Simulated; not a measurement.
# Mn2C2O6, r2SCAN: a self-consistent calculation at fixed positions

Program: an electronic-structure code (development build), plane waves with its own PAW datasets. The cell is a slab in vacuum. It was generated, and needn't be a real material.

## Input

Lengths are in Å, energies in eV and positions fractional. Keys for the starting density, mixing and convergence are left out.

```yaml
crystal:
  lattice:
    - [4.797084, 0.0, 0.0]
    - [2.261755, 5.444408, 0.0]
    - [0.0, 0.0, 15.727983]
  atoms:
    - { symbol: Mn, position: [0.944254, 0.973589, 0.03164], spin: 4.5 }
    - { symbol: Mn, position: [0.228279, 0.380937, 0.161091], spin: 4.5 }
    - { symbol: C, position: [0.599392, 0.668224, 0.098225] }
    - { symbol: C, position: [0.886435, 0.078575, 0.219925] }
    - { symbol: O, position: [0.462417, 0.63235, 0.166111] }
    - { symbol: O, position: [0.836509, 0.687274, 0.099229] }
    - { symbol: O, position: [0.457215, 0.718143, 0.027378] }
    - { symbol: O, position: [0.977866, 0.136595, 0.1539] }
    - { symbol: O, position: [0.607324, 0.090526, 0.225234] }
    - { symbol: O, position: [0.452287, 0.20248, 0.039712] }
kpoints:
  mp_grid: { grid: [4, 4, 1], shift: [0.5, 0.5, 0.0] }
magnetization:
  spin_polarized: true
scf:
  occupations: { method: fermi_dirac, width: 0.0897 }
hamiltonian:
  pseudopotentials: { kind: paw }
  xc: r2scan
basis:
  ecutwfc: 500
```

## Result

- Free energy: -11716.3223 eV per cell, -1171.6322 eV per atom (its zero depends on the PAW datasets)
- Energy extrapolated to zero smearing: -11716.3182 eV per cell
- Valence electrons: 74
- k-points at the start of the run: 8
- Spin: collinear
- Total spin moment of the cell: about 8.0 μB

Electrons near each atom are the smooth valence density's integral over a sphere (radii in Å: Mn 1.40, C 1.06, O 0.95). The spheres may overlap, only waves up to 11 Å⁻¹ are summed, and the values aren't ionic charges. The spin moments are the program's own, from other spheres that don't overlap.

| Atom | Electrons | Spin moment, μB |
|---|---|---|
| Mn 1 | 13.64 | 4.23 |
| Mn 2 | 13.79 | 4.20 |
| C 3 | 6.33 | 0.01 |
| C 4 | 5.10 | -0.15 |
| O 5 | 5.92 | 0.02 |
| O 6 | 6.16 | 0.03 |
| O 7 | 5.95 | -0.02 |
| O 8 | 6.04 | -0.05 |
| O 9 | 5.84 | -0.10 |
| O 10 | 5.36 | -0.79 |

Long-wave Fourier components of the smooth valence density, as the integral over the cell of the density times exp(-iG·r), in electrons:

| h k l | d, Å | Re | Im |
|---|---|---|---|
| 0 0 1 | 15.728 | 49.8 | -43.3 |
| 0 0 2 | 7.864 | 6.52 | -44.9 |
| 0 1 0 | 5.444 | 7.41 | -3.08 |
| 0 0 3 | 5.243 | -10.7 | -17.0 |
| 0 1 1 | 5.145 | -0.82 | 3.21 |
| 0 1 -1 | 5.145 | 13.1 | 2.79 |
| 0 1 2 | 4.476 | 6.00 | 15.6 |
| 0 1 -2 | 4.476 | 10.1 | 7.88 |
| 1 0 0 | 4.430 | 1.03 | -0.10 |
| 1 1 0 | 4.349 | 4.41 | 10.4 |
| 1 0 1 | 4.264 | 0.59 | 0.76 |
| 1 0 -1 | 4.264 | 4.15 | -0.10 |
| 1 1 1 | 4.191 | 11.7 | 6.49 |
| 1 1 -1 | 4.191 | -1.96 | 4.03 |

This state isn't known to be the ground state.
